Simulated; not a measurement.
# Cu2Si2Eu, r2SCAN: a self-consistent calculation at fixed positions

Program: an electronic-structure code (development build), plane waves with its own PAW datasets. The cell is a known structure type with other elements put in, then strained and with its atoms displaced. It was generated, and needn't be a real material.

## Input

Lengths are in Å, energies in eV and positions fractional. Keys for the starting density, mixing and convergence are left out.

```yaml
crystal:
  lattice:
    - [0.03722, 3.972924, 0.016589]
    - [4.004553, 0.03722, -0.011872]
    - [2.035337, 1.984879, -4.804354]
  atoms:
    - { symbol: Cu, position: [0.729343, 0.229828, 0.494048] }
    - { symbol: Cu, position: [0.223692, 0.735837, 0.510968] }
    - { symbol: Si, position: [0.393505, 0.380091, 0.244522] }
    - { symbol: Si, position: [0.66681, 0.639187, 0.720193] }
    - { symbol: Eu, position: [0.97403, 0.977012, 0.023782] }
kpoints:
  mp_grid: { grid: [5, 5, 4], shift: [0.5, 0.5, 0.5] }
magnetization:
  spin_polarized: false
scf:
  occupations: { method: fermi_dirac }
  lower_state_search: standard
hamiltonian:
  pseudopotentials: { kind: paw }
  xc: r2scan
basis:
  ecutwfc: 500
```

## Result

- Free energy: -23315.5891 eV per cell, -4663.1178 eV per atom (its zero depends on the PAW datasets)
- Energy extrapolated to zero smearing: -23315.5425 eV per cell
- Valence electrons: 63
- k-points at the start of the run: 50
- Spin: not polarised

Electrons near each atom are the smooth valence density's integral over a sphere (radii in Å: Cu 1.40, Si 1.40, Eu 1.40). The spheres may overlap, only waves up to 11 Å⁻¹ are summed, and the values aren't ionic charges.

| Atom | Electrons |
|---|---|
| Cu 1 | 19.10 |
| Cu 2 | 19.11 |
| Si 3 | 3.72 |
| Si 4 | 3.95 |
| Eu 5 | 14.80 |

Long-wave Fourier components of the smooth valence density, as the integral over the cell of the density times exp(-iG·r), in electrons:

| h k l | d, Å | Re | Im |
|---|---|---|---|
| 0 0 1 | 4.806 | -21.2 | -1.48 |
| 0 1 1 | 3.704 | 6.67 | -0.39 |
| 0 1 0 | 3.688 | 9.36 | 1.86 |
| 1 0 0 | 3.682 | 9.45 | 2.39 |
| 1 0 1 | 3.660 | 9.90 | 0.51 |
| 1 1 1 | 2.847 | -16.8 | -5.66 |
| 1 -1 0 | 2.794 | -17.6 | -1.21 |
| 0 1 2 | 2.509 | 12.1 | -0.84 |
| 1 0 -1 | 2.504 | 6.52 | 1.84 |
| 0 1 -1 | 2.494 | 9.29 | 2.24 |
| 1 0 2 | 2.484 | 6.26 | -1.34 |
| 1 1 0 | 2.451 | 32.6 | 9.03 |
| 1 1 2 | 2.447 | 33.0 | 5.89 |
| 1 -1 -1 | 2.426 | 33.3 | 2.76 |

This state isn't known to be the ground state. Spin polarisation was switched off, and a magnetic state may lie much lower.
